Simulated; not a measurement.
# W2Co4, PBE: a self-consistent calculation at fixed positions

Program: an electronic-structure code (development build), plane waves with its own PAW datasets. The cell is a known structure type with other elements put in, then strained and with its atoms displaced. It was generated, and needn't be a real material.

## Input

Lengths are in Å, energies in eV and positions fractional. Keys for the starting density, mixing and convergence are left out.

```yaml
crystal:
  lattice:
    - [0.070296, 3.306291, 3.417273]
    - [3.569632, 0.071432, 3.416137]
    - [3.571869, 3.307392, 0.069195]
  atoms:
    - { symbol: W, position: [0.993452, 0.006414, 0.969217] }
    - { symbol: W, position: [0.246351, 0.277764, 0.23011] }
    - { symbol: Co, position: [0.61505, 0.598837, 0.686365] }
    - { symbol: Co, position: [0.133788, 0.619031, 0.619973] }
    - { symbol: Co, position: [0.612053, 0.642684, 0.095486] }
    - { symbol: Co, position: [0.589346, 0.126122, 0.638661] }
kpoints:
  mp_grid: { grid: [5, 5, 5], shift: [0.0, 0.0, 0.5] }
magnetization:
  spin_polarized: true
  magnetic_field: -4.29
scf:
  occupations: { method: fermi_dirac }
hamiltonian:
  pseudopotentials: { kind: paw }
  xc: pbe
basis:
  ecutwfc: 420
```

## Result

- Free energy: -41273.0599 eV per cell, -6878.8433 eV per atom (its zero depends on the PAW datasets)
- Energy extrapolated to zero smearing: -41272.9041 eV per cell
- Valence electrons: 96
- k-points at the start of the run: 63
- Spin: collinear
- Total spin moment of the cell: about -3.7 μB

Electrons near each atom are the smooth valence density's integral over a sphere (radii in Å: W 1.40, Co 1.39). The spheres may overlap, only waves up to 11 Å⁻¹ are summed, and the values aren't ionic charges. The spin moments are the program's own, from other spheres that don't overlap.

| Atom | Electrons | Spin moment, μB |
|---|---|---|
| W 1 | 12.35 | -0.05 |
| W 2 | 12.29 | -0.03 |
| Co 3 | 17.36 | -0.66 |
| Co 4 | 17.12 | -0.94 |
| Co 5 | 17.31 | -1.06 |
| Co 6 | 17.20 | -0.96 |

Long-wave Fourier components of the smooth valence density, as its integral over the cell times exp(-iG·r), in electrons:

| h k l | d, Å | Re | Im |
|---|---|---|---|
| 1 1 1 | 3.997 | -5.78 | -13.2 |
| 1 0 0 | 3.891 | -14.3 | 6.47 |
| 0 0 1 | 3.889 | -2.85 | 18.0 |
| 0 1 0 | 3.884 | -13.0 | 9.16 |
| 0 1 1 | 3.534 | -1.89 | 2.02 |
| 1 1 0 | 3.381 | 0.07 | 1.32 |
| 1 0 1 | 3.270 | -5.66 | 1.02 |
| 1 2 1 | 2.467 | 11.1 | -0.67 |
| 1 1 2 | 2.426 | 12.7 | 5.67 |
| 1 0 -1 | 2.420 | 9.20 | 8.91 |
| 1 -1 0 | 2.376 | 10.5 | 0.95 |
| 2 1 1 | 2.375 | 9.43 | 9.09 |
| 0 1 -1 | 2.326 | 8.63 | 5.32 |
| 1 2 2 | 2.136 | 16.0 | -17.8 |

This state isn't known to be the ground state.
